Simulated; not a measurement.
# N6SeCs2, r2SCAN: a self-consistent calculation at fixed positions

Program: an electronic-structure code (development build), plane waves with its own PAW datasets. The cell is a known structure type with other elements put in, then strained and with its atoms displaced. It was generated, and needn't be a real material.

## Input

Lengths are in Å, energies in eV and positions fractional. Keys for the starting density, mixing and convergence are left out.

```yaml
crystal:
  lattice:
    - [-0.10173, 4.405323, 4.510615]
    - [4.407463, -0.064211, 4.473096]
    - [4.51521, 4.475551, -0.171958]
  atoms:
    - { symbol: "N", position: [0.779898, 0.20128, 0.196587] }
    - { symbol: "N", position: [0.173717, 0.822613, 0.19371] }
    - { symbol: "N", position: [0.209597, 0.808826, 0.805009] }
    - { symbol: "N", position: [0.787406, 0.209025, 0.789854] }
    - { symbol: "N", position: [0.203743, 0.157139, 0.821645] }
    - { symbol: "N", position: [0.760803, 0.819934, 0.214161] }
    - { symbol: Se, position: [0.988373, 0.016913, 0.001356] }
    - { symbol: Cs, position: [0.253933, 0.259137, 0.258934] }
    - { symbol: Cs, position: [0.727869, 0.751309, 0.73432] }
kpoints:
  mp_grid: { grid: [4, 4, 4], shift: [0.5, 0.0, 0.5] }
magnetization:
  spin_polarized: false
scf:
  occupations: { method: fermi_dirac, width: 0.0515 }
  lower_state_search: "off"
hamiltonian:
  pseudopotentials: { kind: paw }
  xc: r2scan
basis:
  ecutwfc: 500
```

## Result

- Free energy: -19137.9805 eV per cell, -2126.4423 eV per atom (its zero depends on the PAW datasets)
- Energy extrapolated to zero smearing: -19137.9251 eV per cell
- Valence electrons: 64
- k-points at the start of the run: 32
- Spin: not polarised

Electrons near each atom are the smooth valence density's integral over a sphere (radii in Å: N 1.02, Se 1.40, Cs 1.40). The spheres may overlap, only waves up to 11 Å⁻¹ are summed, and the values aren't ionic charges.

| Atom | Electrons |
|---|---|
| N 1 | 4.68 |
| N 2 | 4.71 |
| N 3 | 4.53 |
| N 4 | 4.52 |
| N 5 | 4.80 |
| N 6 | 4.42 |
| Se 7 | 18.28 |
| Cs 8 | 6.69 |
| Cs 9 | 6.70 |

Long-wave Fourier components of the smooth valence density, as its integral over the cell times exp(-iG·r), in electrons:

| h k l | d, Å | Re | Im |
|---|---|---|---|
| 0 0 1 | 5.352 | 21.1 | -0.35 |
| 1 0 0 | 5.243 | 18.9 | 1.56 |
| 0 1 0 | 5.188 | 23.4 | -1.55 |
| 1 1 1 | 5.090 | 25.0 | -0.10 |
| 1 1 0 | 4.573 | 12.8 | -1.66 |
| 0 1 1 | 4.509 | 12.4 | -1.85 |
| 1 0 1 | 4.471 | 12.4 | -0.92 |
| 1 0 -1 | 3.287 | 13.3 | 0.08 |
| 0 1 -1 | 3.245 | 15.0 | -1.69 |
| 1 1 2 | 3.175 | 13.9 | -1.11 |
| 1 -1 0 | 3.174 | 13.0 | 1.28 |
| 2 1 1 | 3.151 | 12.8 | -0.97 |
| 1 2 1 | 3.139 | 14.7 | -2.16 |
| 1 1 -1 | 2.807 | 8.22 | -1.71 |

This state isn't known to be the ground state.
